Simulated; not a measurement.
# PrSb, PBE: a self-consistent calculation at fixed positions

Program: an electronic-structure code (development build), plane waves with its own PAW datasets. The cell is strained, with displaced atoms. It was generated, and needn't be a real material.

## Input

Lengths are in Å, energies in eV and positions fractional. Keys for the starting density, mixing and convergence are left out.

```yaml
crystal:
  lattice:
    - [0.008662, 3.091413, 3.080245]
    - [3.0512, 0.016303, 3.072604]
    - [3.061621, 3.094193, 0.005882]
  atoms:
    - { symbol: Pr, position: [0.008836, 0.000403, 0.979949] }
    - { symbol: Sb, position: [0.445965, 0.518271, 0.513374] }
kpoints:
  mp_grid: { grid: [5, 5, 5], shift: [0.0, 0.5, 0.0] }
magnetization:
  spin_polarized: false
scf:
  occupations: { method: fermi_dirac }
  lower_state_search: "off"
hamiltonian:
  pseudopotentials: { kind: paw }
  xc: pbe
basis:
  ecutwfc: 420
```

## Result

- Free energy: -13420.4656 eV per cell, -6710.2328 eV per atom (its zero depends on the PAW datasets)
- Energy extrapolated to zero smearing: -13420.2401 eV per cell
- Valence electrons: 28
- k-points at the start of the run: 63
- Spin: not polarised

Electrons near each atom are the smooth valence density's integral over a sphere (radii in Å: Pr 1.40, Sb 1.40). The spheres may overlap, only waves up to 11 Å⁻¹ are summed, and the values aren't ionic charges.

| Atom | Electrons |
|---|---|
| Pr 1 | 10.48 |
| Sb 2 | 13.37 |

Long-wave Fourier components of the smooth valence density, as its integral over the cell times exp(-iG·r), in electrons:

| h k l | d, Å | Re | Im |
|---|---|---|---|
| 1 1 1 | 3.557 | -3.18 | -0.96 |
| 0 0 1 | 3.548 | -3.29 | 1.73 |
| 1 0 0 | 3.543 | -2.70 | -3.78 |
| 0 1 0 | 3.532 | -3.20 | 1.15 |
| 1 0 1 | 3.085 | 14.6 | 2.72 |
| 1 1 0 | 3.074 | 14.6 | 1.70 |
| 0 1 1 | 3.052 | 14.5 | -1.10 |
| 2 1 1 | 2.182 | 8.80 | 3.02 |
| 1 1 2 | 2.176 | 9.41 | 0.95 |
| 0 1 -1 | 2.172 | 9.43 | -0.59 |
| 1 0 -1 | 2.166 | 8.80 | 2.08 |
| 1 2 1 | 2.165 | 9.39 | 0.36 |
| 1 -1 0 | 2.163 | 8.74 | 2.64 |
| 2 1 2 | 1.863 | -2.98 | -1.78 |

This state isn't known to be the ground state.
